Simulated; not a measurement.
# Gd2Sb2Ni2, PBE: a self-consistent calculation at fixed positions

Program: an electronic-structure code (development build), plane waves with its own PAW datasets. The cell is a known structure type with other elements put in, then strained and with its atoms displaced. It was generated, and needn't be a real material.

## Input

Lengths are in Å, energies in eV and positions fractional. Keys for the starting density, mixing and convergence are left out.

```yaml
crystal:
  lattice:
    - [4.405867, -0.072714, 0.071946]
    - [-2.265906, 3.952358, -0.079016]
    - [0.131672, -0.090963, 8.295914]
  atoms:
    - { symbol: Gd, position: [0.042764, 0.998962, 0.991343] }
    - { symbol: Gd, position: [0.037476, 0.991529, 0.502196] }
    - { symbol: Sb, position: [0.336958, 0.663933, 0.760438] }
    - { symbol: Sb, position: [0.680869, 0.353033, 0.254976] }
    - { symbol: Ni, position: [0.316202, 0.669506, 0.26133] }
    - { symbol: Ni, position: [0.646342, 0.356754, 0.756629] }
kpoints:
  mp_grid: { grid: [5, 5, 2], shift: [0.5, 0.0, 0.0] }
magnetization:
  spin_polarized: false
scf:
  occupations: { method: fermi_dirac }
  lower_state_search: "off"
hamiltonian:
  pseudopotentials: { kind: paw }
  xc: pbe
basis:
  ecutwfc: 420
```

## Result

- Free energy: -43303.1251 eV per cell, -7217.1875 eV per atom (its zero depends on the PAW datasets)
- Energy extrapolated to zero smearing: -43302.2147 eV per cell
- Valence electrons: 102
- k-points at the start of the run: 26
- Spin: not polarised

Electrons near each atom are the smooth valence density's integral over a sphere (radii in Å: Gd 1.40, Sb 1.40, Ni 1.38). The spheres may overlap, only waves up to 11 Å⁻¹ are summed, and the values aren't ionic charges.

| Atom | Electrons |
|---|---|
| Gd 1 | 15.78 |
| Gd 2 | 15.77 |
| Sb 3 | 13.33 |
| Sb 4 | 13.29 |
| Ni 5 | 17.58 |
| Ni 6 | 17.62 |

Long-wave Fourier components of the smooth valence density, as its integral over the cell times exp(-iG·r), in electrons:

| h k l | d, Å | Re | Im |
|---|---|---|---|
| 0 0 1 | 8.291 | -0.06 | 1.13 |
| 0 0 2 | 4.146 | -26.6 | 6.73 |
| 0 1 0 | 3.914 | -3.46 | 2.81 |
| 1 -1 0 | 3.891 | 1.40 | -9.71 |
| 1 0 0 | 3.786 | -0.99 | -7.51 |
| 1 -1 1 | 3.576 | 8.55 | 5.73 |
| 0 1 -1 | 3.568 | -7.55 | -0.83 |
| 0 1 1 | 3.511 | 7.54 | -1.43 |
| 1 -1 -1 | 3.471 | -7.94 | -6.46 |
| 1 0 1 | 3.466 | -7.37 | -2.96 |
| 1 0 -1 | 3.422 | 6.87 | 3.37 |
| 1 -1 2 | 2.893 | 38.1 | -4.63 |
| 0 1 -2 | 2.876 | 45.7 | 0.69 |
| 1 0 2 | 2.820 | 41.9 | -5.36 |

This state isn't known to be the ground state.
